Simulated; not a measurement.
# TiMnF3, a composed functional: a self-consistent calculation at fixed positions

Program: an electronic-structure code (development build), plane waves with its own PAW datasets. The cell is a known structure type with other elements put in, at an estimated volume. It was generated, and needn't be a real material.

## Input

Lengths are in Å, energies in eV and positions fractional. Keys for the starting density, mixing and convergence are left out.

```yaml
crystal:
  lattice:
    - [3.77317278, 0.0, 0.0]
    - [0.0, 3.77317278, 0.0]
    - [0.0, 0.0, 3.77317278]
  atoms:
    - { symbol: Ti, position: [0.5, 0.5, 0.5] }
    - { symbol: Mn, position: [0.0, 0.0, 0.0] }
    - { symbol: F, position: [0.5, 0.5, 0.0] }
    - { symbol: F, position: [0.0, 0.5, 0.5] }
    - { symbol: F, position: [0.5, 0.0, 0.5] }
kpoints:
  mp_grid: { grid: [5, 5, 5], shift: [0.5, 0.5, 0.5] }
magnetization:
  spin_polarized: false
scf:
  occupations: { method: gaussian, width: 0.0738 }
  lower_state_search: "off"
hamiltonian:
  pseudopotentials: { kind: paw }
  xc: { exchange: r2scan, correlation: pbe }
basis:
  ecutwfc: 500
```

## Result

- Free energy: -8833.4702 eV per cell, -1766.6940 eV per atom (its zero depends on the PAW datasets)
- Energy extrapolated to zero smearing: -8833.4596 eV per cell
- Valence electrons: 48
- k-points at the start of the run: 10
- Spin: not polarised

Electrons near each atom are the smooth valence density's integral over a sphere (radii in Å: Ti 1.40, Mn 1.40, F 0.96). The spheres may overlap, only waves up to 11 Å⁻¹ are summed, and the values aren't ionic charges.

| Atom | Electrons |
|---|---|
| Ti 1 | 12.54 |
| Mn 2 | 14.00 |
| F 3 | 6.86 |
| F 4 | 6.86 |
| F 5 | 6.86 |

Long-wave Fourier components of the smooth valence density, as its integral over the cell times exp(-iG·r), in electrons:

| h k l | d, Å | Re | Im |
|---|---|---|---|
| 0 0 1 | 3.773 | -2.70 | 0.00 |
| 0 1 0 | 3.773 | -2.70 | 0.00 |
| 1 0 0 | 3.773 | -2.70 | 0.00 |
| 0 1 1 | 2.668 | 11.3 | 0.00 |
| 0 1 -1 | 2.668 | 11.3 | 0.00 |
| 1 0 1 | 2.668 | 11.3 | 0.00 |
| 1 0 -1 | 2.668 | 11.3 | 0.00 |
| 1 1 0 | 2.668 | 11.3 | 0.00 |
| 1 -1 0 | 2.668 | 11.3 | 0.00 |
| 1 1 1 | 2.178 | 16.1 | 0.00 |
| 1 1 -1 | 2.178 | 16.1 | 0.00 |
| 1 -1 1 | 2.178 | 16.1 | 0.00 |
| 1 -1 -1 | 2.178 | 16.1 | 0.00 |
| 0 0 2 | 1.887 | 22.9 | 0.00 |

A later search on this cell and these settings reached a state 66 meV per atom lower, so the state above isn't the ground state.
